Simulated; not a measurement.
# Sr4Mo2Fe2O12, PBE +U: a self-consistent calculation at fixed positions

Program: an electronic-structure code (development build), plane waves with its own PAW datasets. The cell matches entry 1526639 of the Crystallography Open Database, at 1.040 times its volume per atom.

## Input

Lengths are in Å, energies in eV and positions fractional. Keys for the starting density, mixing and convergence are left out.

```yaml
crystal:
  lattice:
    - [-5.64595675, 5.64595675, 8.01136431]
    - [2.82297837, -2.82297837, 4.00568216]
    - [2.82297837, 2.82297837, -4.00568216]
  atoms:
    - { symbol: Sr, position: [0.375, 0.25, 0.5] }
    - { symbol: Sr, position: [0.875, 0.25, 0.5] }
    - { symbol: Sr, position: [0.125, 0.75, 0.5] }
    - { symbol: Sr, position: [0.625, 0.75, 0.5] }
    - { symbol: Mo, position: [0.25, 0.5, 0.0] }
    - { symbol: Mo, position: [0.75, 0.5, 0.0] }
    - { symbol: Fe, position: [0.0, 0.0, 0.0] }
    - { symbol: Fe, position: [0.5, 0.0, 0.0] }
    - { symbol: O, position: [0.1175, 0.235, 0.0] }
    - { symbol: O, position: [0.6175, 0.235, 0.0] }
    - { symbol: O, position: [0.3825, 0.765, 0.0] }
    - { symbol: O, position: [0.8825, 0.765, 0.0] }
    - { symbol: O, position: [0.124, 0.248, 0.496] }
    - { symbol: O, position: [0.624, 0.248, 0.496] }
    - { symbol: O, position: [0.124, 0.752, 0.0] }
    - { symbol: O, position: [0.624, 0.752, 0.0] }
    - { symbol: O, position: [0.376, 0.752, 0.504] }
    - { symbol: O, position: [0.876, 0.752, 0.504] }
    - { symbol: O, position: [0.376, 0.248, 0.0] }
    - { symbol: O, position: [0.876, 0.248, 0.0] }
kpoints:
  mp_grid: { grid: [2, 4, 5], shift: [0.0, 0.0, 0.0] }
magnetization:
  spin_polarized: true
scf:
  occupations: { method: fermi_dirac, width: 0.0648 }
hamiltonian:
  pseudopotentials: { kind: paw }
  xc: pbe
  hubbard:
    projectors: all-electron-ortho-atomic
    sites:
      - { species: Fe, l: d, u: 5.02, j: 0.73 }
      - { species: Mo, l: d, u: 4.29, j: 0.88 }
basis:
  ecutwfc: 420
```

## Result

- Free energy: -39861.9629 eV per cell, -1993.0981 eV per atom (its zero depends on the PAW datasets)
- Energy extrapolated to zero smearing: -39861.9511 eV per cell
- Valence electrons: 172
- k-points at the start of the run: 22 (the crystal's symmetry wasn't imposed)
- Spin: collinear
- Total spin moment of the cell: about 8.0 μB

Electrons near each atom are the smooth valence density's integral over a sphere (radii in Å: Sr 1.40, Mo 1.40, Fe 1.40, O 0.95). The spheres may overlap, only waves up to 11 Å⁻¹ are summed, and the values aren't ionic charges. The spin moments are the program's own, from other spheres that don't overlap.

| Atom | Electrons | Spin moment, μB |
|---|---|---|
| Sr 1 | 8.01 | 0.00 |
| Sr 2 | 8.01 | 0.00 |
| Sr 3 | 8.01 | 0.00 |
| Sr 4 | 8.01 | 0.00 |
| Mo 5 | 12.87 | -0.50 |
| Mo 6 | 12.87 | -0.50 |
| Fe 7 | 16.35 | 3.80 |
| Fe 8 | 16.35 | 3.80 |
| O 9 | 5.71 | 0.10 |
| O 10 | 5.71 | 0.10 |
| O 11 | 5.71 | 0.10 |
| O 12 | 5.71 | 0.10 |
| O 13 | 5.71 | 0.09 |
| O 14 | 5.71 | 0.09 |
| O 15 | 5.71 | 0.09 |
| O 16 | 5.71 | 0.09 |
| O 17 | 5.71 | 0.09 |
| O 18 | 5.71 | 0.09 |
| O 19 | 5.71 | 0.09 |
| O 20 | 5.71 | 0.09 |

Long-wave Fourier components of the smooth valence density, as its integral over the cell times exp(-iG·r), in electrons:

| h k l | d, Å | Re | Im |
|---|---|---|---|
| 0 1 -1 | 4.615 | 8.62 | 0.00 |
| 2 0 0 | 4.615 | 8.62 | 0.00 |
| 2 0 -1 | 4.615 | 8.60 | 0.00 |
| 0 1 0 | 4.615 | 8.60 | 0.00 |
| 2 1 -1 | 4.006 | 40.8 | 0.00 |
| 2 -1 0 | 3.992 | 40.7 | 0.00 |
| 0 0 1 | 3.992 | 40.7 | 0.00 |
| 4 0 -1 | 2.828 | 35.7 | 0.00 |
| 0 2 -1 | 2.828 | 35.7 | 0.00 |
| 2 1 -2 | 2.828 | 35.7 | 0.00 |
| 2 1 0 | 2.828 | 35.7 | 0.00 |
| 2 -1 1 | 2.823 | 35.3 | 0.00 |
| 2 -1 -1 | 2.823 | 35.6 | 0.00 |
| 2 2 -2 | 2.414 | 3.93 | 0.00 |

This state isn't known to be the ground state.
